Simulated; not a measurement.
# Co2Ca2S2O2, r2SCAN: a self-consistent calculation at fixed positions

Program: an electronic-structure code (development build), plane waves with its own PAW datasets. The cell is a known structure type with other elements put in, at an estimated volume. It was generated, and needn't be a real material.

## Input

Lengths are in Å, energies in eV and positions fractional. Keys for the starting density, mixing and convergence are left out.

```yaml
crystal:
  lattice:
    - [1.874947, 3.247502, 0.0]
    - [-1.874947, 3.247502, 0.0]
    - [0.0, 0.0, 11.342931]
  atoms:
    - { symbol: Co, position: [0.0, 0.0, 0.44016] }
    - { symbol: Co, position: [0.0, 0.0, 0.94016] }
    - { symbol: Ca, position: [0.33333, 0.33334, 0.70707] }
    - { symbol: Ca, position: [0.66667, 0.66666, 0.20707] }
    - { symbol: S, position: [0.66667, 0.66666, 0.52821] }
    - { symbol: S, position: [0.33333, 0.33334, 0.02821] }
    - { symbol: O, position: [0.0, 0.0, 0.2756] }
    - { symbol: O, position: [0.0, 0.0, 0.7756] }
kpoints:
  mp_grid: { grid: [6, 6, 2], shift: [0.0, 0.0, 0.0] }
magnetization:
  spin_polarized: false
scf:
  occupations: { method: fermi_dirac }
  lower_state_search: "off"
hamiltonian:
  pseudopotentials: { kind: paw }
  xc: r2scan
basis:
  ecutwfc: 500
```

## Result

- Free energy: -16861.7387 eV per cell, -2107.7173 eV per atom (its zero depends on the PAW datasets)
- Energy extrapolated to zero smearing: -16861.5866 eV per cell
- Valence electrons: 78
- k-points at the start of the run: 14
- Spin: not polarised

Electrons near each atom are the smooth valence density's integral over a sphere (radii in Å: Co 1.39, Ca 1.40, S 1.32, O 0.95). The spheres may overlap, only waves up to 11 Å⁻¹ are summed, and the values aren't ionic charges.

| Atom | Electrons |
|---|---|
| Co 1 | 16.70 |
| Co 2 | 16.70 |
| Ca 3 | 8.53 |
| Ca 4 | 8.53 |
| S 5 | 5.37 |
| S 6 | 5.37 |
| O 7 | 5.70 |
| O 8 | 5.70 |

Long-wave Fourier components of the smooth valence density, as its integral over the cell times exp(-iG·r), in electrons:

| h k l | d, Å | Re | Im |
|---|---|---|---|
| 0 0 2 | 5.671 | 6.87 | 12.9 |
| 0 1 0 | 3.248 | 26.7 | 0.00 |
| 1 1 0 | 3.248 | 26.7 | 0.00 |
| 1 0 0 | 3.248 | 26.7 | 0.00 |
| 0 1 1 | 3.122 | 8.83 | -2.09 |
| 0 1 -1 | 3.122 | -8.83 | -2.09 |
| 1 1 1 | 3.122 | -8.83 | 2.09 |
| 1 1 -1 | 3.122 | 8.83 | 2.09 |
| 1 0 1 | 3.122 | 8.83 | -2.09 |
| 1 0 -1 | 3.122 | -8.83 | -2.09 |
| 0 0 4 | 2.836 | 17.5 | 25.6 |
| 0 1 2 | 2.818 | 11.8 | 22.8 |
| 0 1 -2 | 2.818 | 11.8 | -22.8 |
| 1 1 2 | 2.818 | 11.8 | 22.8 |

This state isn't known to be the ground state.
